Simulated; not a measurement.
# B4Ir4Ca2, a composed functional: a self-consistent calculation at fixed positions

Program: an electronic-structure code (development build), plane waves with its own PAW datasets. The cell is strained, with displaced atoms. It was generated, and needn't be a real material.

## Input

Lengths are in Å, energies in eV and positions fractional. Keys for the starting density, mixing and convergence are left out.

```yaml
crystal:
  lattice:
    - [-0.111929, 4.540425, 2.942204]
    - [-0.061314, -4.434036, 2.774628]
    - [5.366852, -0.082521, -3.016523]
  atoms:
    - { symbol: B, position: [0.330919, 0.695084, 0.010473] }
    - { symbol: B, position: [0.669548, 0.320183, 0.008929] }
    - { symbol: B, position: [0.43186, 0.573415, 0.509492] }
    - { symbol: B, position: [0.079011, 0.953349, 0.517503] }
    - { symbol: Ir, position: [0.388983, 0.39856, 0.750734] }
    - { symbol: Ir, position: [0.632216, 0.627776, 0.260628] }
    - { symbol: Ir, position: [0.387024, 0.852595, 0.765643] }
    - { symbol: Ir, position: [0.127618, 0.616809, 0.255018] }
    - { symbol: Ca, position: [0.018868, 0.002657, 0.021017] }
    - { symbol: Ca, position: [0.746594, 0.252946, 0.495784] }
kpoints:
  mp_grid: { grid: [4, 4, 4], shift: [0.0, 0.0, 0.0] }
magnetization:
  spin_polarized: false
scf:
  occupations: { method: fermi_dirac }
  lower_state_search: "off"
hamiltonian:
  pseudopotentials: { kind: paw }
  xc: { exchange: { rpbe: 0.77, slater: 0.23 }, correlation: pbe }
basis:
  ecutwfc: 420
```

## Result

- Free energy: -51682.5362 eV per cell, -5168.2536 eV per atom (its zero depends on the PAW datasets)
- Energy extrapolated to zero smearing: -51682.5106 eV per cell
- Valence electrons: 100
- k-points at the start of the run: 36
- Spin: not polarised

Electrons near each atom are the smooth valence density's integral over a sphere (radii in Å: B 1.15, Ir 1.40, Ca 1.40). The spheres may overlap, only waves up to 11 Å⁻¹ are summed, and the values aren't ionic charges.

| Atom | Electrons |
|---|---|
| B 1 | 3.45 |
| B 2 | 3.44 |
| B 3 | 3.61 |
| B 4 | 3.30 |
| Ir 5 | 16.89 |
| Ir 6 | 16.63 |
| Ir 7 | 16.86 |
| Ir 8 | 16.56 |
| Ca 9 | 8.61 |
| Ca 10 | 8.61 |

Long-wave Fourier components of the smooth valence density, as the integral over the cell of the density times exp(-iG·r), in electrons:

| h k l | d, Å | Re | Im |
|---|---|---|---|
| 0 0 1 | 5.273 | 0.01 | -1.18 |
| 1 0 -1 | 4.540 | -12.9 | 13.6 |
| 1 -1 0 | 4.485 | 0.46 | 3.15 |
| 0 1 -1 | 4.394 | -7.89 | -9.51 |
| 1 0 0 | 4.348 | -14.6 | -12.0 |
| 0 1 0 | 4.250 | -15.5 | 14.8 |
| 1 -1 -1 | 3.432 | 9.18 | -0.31 |
| 1 -1 1 | 3.400 | 3.87 | -0.38 |
| 1 0 -2 | 2.935 | 18.2 | 19.5 |
| 0 1 -2 | 2.885 | 22.3 | -17.9 |
| 1 1 -1 | 2.853 | -0.10 | -4.11 |
| 1 0 1 | 2.782 | 15.9 | -20.5 |
| 0 1 1 | 2.764 | 16.1 | 15.0 |
| 0 0 2 | 2.636 | -19.9 | 1.74 |

This state isn't known to be the ground state.
